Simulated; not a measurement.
# Ho2Se4Rb2, r2SCAN: a self-consistent calculation at fixed positions

Program: an electronic-structure code (development build), plane waves with its own PAW datasets. The cell is a crystal's, with a point defect. It was generated, and needn't be a real material. It carries a charge of -1 e.

## Input

Lengths are in Å, energies in eV and positions fractional. Keys for the starting density, mixing and convergence are left out.

```yaml
crystal:
  lattice:
    - [6.593062, 3.974697, 0.106637]
    - [-2.027551, 3.680012, 0.071355]
    - [-2.079401, 1.35188, 7.978582]
  atoms:
    - { symbol: Ho, position: [0.109862, 0.692771, 0.693917] }
    - { symbol: Se, position: [0.602787, 0.15355, 0.692542] }
    - { symbol: Se, position: [0.381665, 0.84538, 0.299978] }
    - { symbol: Se, position: [0.872203, 0.368968, 0.291353] }
    - { symbol: Ho, position: [0.257927, 0.280942, 0.480585] }
    - { symbol: Se, position: [0.744238, 0.771281, 0.492464] }
    - { symbol: Rb, position: [0.009108, 0.983673, 0.000768] }
    - { symbol: Rb, position: [0.50577, 0.490558, 0.986108] }
kpoints:
  mp_grid: { grid: [3, 5, 3], shift: [0.5, 0.5, 0.0] }
magnetization:
  spin_polarized: false
scf:
  occupations: { method: fermi_dirac }
  lower_state_search: standard
hamiltonian:
  pseudopotentials: { kind: paw }
  xc: r2scan
total_charge: -1
basis:
  ecutwfc: 500
```

## Result

- Free energy: -51120.2844 eV per cell, -6390.0355 eV per atom (its zero depends on the PAW datasets)
- Energy extrapolated to zero smearing: -51119.8739 eV per cell
- Valence electrons: 125
- k-points at the start of the run: 23
- Spin: not polarised

Electrons near each atom are the smooth valence density's integral over a sphere (radii in Å: Ho 1.40, Se 1.40, Rb 1.40). The spheres may overlap, only waves up to 11 Å⁻¹ are summed, and the values aren't ionic charges.

| Atom | Electrons |
|---|---|
| Ho 1 | 19.05 |
| Se 2 | 14.95 |
| Se 3 | 15.14 |
| Se 4 | 14.93 |
| Ho 5 | 19.04 |
| Se 6 | 14.78 |
| Rb 7 | 7.52 |
| Rb 8 | 7.49 |

Long-wave Fourier components of the smooth valence density, as the integral over the cell of the density times exp(-iG·r), in electrons:

| h k l | d, Å | Re | Im |
|---|---|---|---|
| 0 0 1 | 7.955 | -39.4 | 0.86 |
| 1 0 0 | 7.625 | 0.65 | -7.05 |
| 1 0 -1 | 5.910 | -0.64 | 2.64 |
| 1 0 1 | 5.173 | 3.13 | 6.95 |
| 0 1 1 | 4.091 | -3.58 | 3.83 |
| 0 1 0 | 4.025 | -1.09 | 2.72 |
| 0 0 2 | 3.978 | -4.43 | 0.89 |
| 2 0 0 | 3.813 | -10.2 | -2.76 |
| 1 0 -2 | 3.736 | -4.40 | 1.79 |
| 1 1 0 | 3.675 | -8.81 | 7.35 |
| 2 0 -1 | 3.631 | -13.8 | -7.28 |
| 1 1 1 | 3.617 | -13.3 | -1.52 |
| 1 -1 -1 | 3.593 | -15.2 | -0.54 |
| 1 -1 0 | 3.454 | -11.5 | -5.43 |

This state isn't known to be the ground state. Spin polarisation was switched off, and a magnetic state may lie much lower.
